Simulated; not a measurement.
# Ta2Br6Fe2, RPBE: a self-consistent calculation at fixed positions

Program: an electronic-structure code (development build), plane waves with its own PAW datasets. The cell is a slab in vacuum. It was generated, and needn't be a real material.

## Input

Lengths are in Å, energies in eV and positions fractional. Keys for the starting density, mixing and convergence are left out.

```yaml
crystal:
  lattice:
    - [7.174372, 0.0, 0.0]
    - [2.432389, 10.247301, 0.0]
    - [0.0, 0.0, 12.190964]
  atoms:
    - { symbol: Ta, position: [0.345553, 0.759006, 0.142752] }
    - { symbol: Ta, position: [0.665725, 0.36668, 0.140882] }
    - { symbol: Br, position: [0.924212, 0.874641, 0.127794] }
    - { symbol: Br, position: [0.024692, 0.25217, 0.140877] }
    - { symbol: Br, position: [0.451218, 0.982727, 0.256909] }
    - { symbol: Br, position: [0.502071, 0.186233, 0.018377] }
    - { symbol: Br, position: [0.645831, 0.614066, 0.204765] }
    - { symbol: Br, position: [0.260088, 0.526892, 0.07789] }
    - { symbol: Fe, position: [0.047241, 0.025619, 0.227297] }
    - { symbol: Fe, position: [0.860171, 0.09816, 0.0421] }
kpoints:
  mp_grid: { grid: [3, 2, 1], shift: [0.5, 0.5, 0.0] }
magnetization:
  spin_polarized: false
scf:
  occupations: { method: fermi_dirac, width: 0.0169 }
  lower_state_search: "off"
hamiltonian:
  pseudopotentials: { kind: paw }
  xc: rpbe
basis:
  ecutwfc: 420
```

## Result

- Free energy: -45589.5414 eV per cell, -4558.9541 eV per atom (its zero depends on the PAW datasets)
- Energy extrapolated to zero smearing: -45589.5278 eV per cell
- Valence electrons: 100
- k-points at the start of the run: 3
- Spin: not polarised

Electrons near each atom are the smooth valence density's integral over a sphere (radii in Å: Ta 1.40, Br 1.40, Fe 1.40). The spheres may overlap, only waves up to 11 Å⁻¹ are summed, and the values aren't ionic charges.

| Atom | Electrons |
|---|---|
| Ta 1 | 10.77 |
| Ta 2 | 10.76 |
| Br 3 | 6.12 |
| Br 4 | 6.12 |
| Br 5 | 5.97 |
| Br 6 | 6.02 |
| Br 7 | 6.18 |
| Br 8 | 6.02 |
| Fe 9 | 15.26 |
| Fe 10 | 15.26 |

Long-wave Fourier components of the smooth valence density, as its integral over the cell times exp(-iG·r), in electrons:

| h k l | d, Å | Re | Im |
|---|---|---|---|
| 0 0 1 | 12.191 | 55.5 | -65.4 |
| 0 1 0 | 10.247 | 22.7 | -10.1 |
| 0 1 1 | 7.844 | 8.36 | -26.3 |
| 0 1 -1 | 7.844 | 7.51 | 3.27 |
| 1 0 0 | 6.980 | 7.07 | 6.32 |
| 1 1 0 | 6.511 | 40.8 | -8.67 |
| 0 0 2 | 6.096 | -8.85 | -51.7 |
| 1 0 1 | 6.058 | 4.19 | 2.53 |
| 1 0 -1 | 6.058 | 4.09 | 14.0 |
| 1 1 1 | 5.743 | 10.0 | -20.2 |
| 1 1 -1 | 5.743 | 43.1 | 32.1 |
| 0 1 2 | 5.239 | -7.67 | -13.6 |
| 0 1 -2 | 5.239 | -2.82 | -11.2 |
| 1 -1 0 | 5.234 | 6.10 | 9.60 |

This state isn't known to be the ground state.
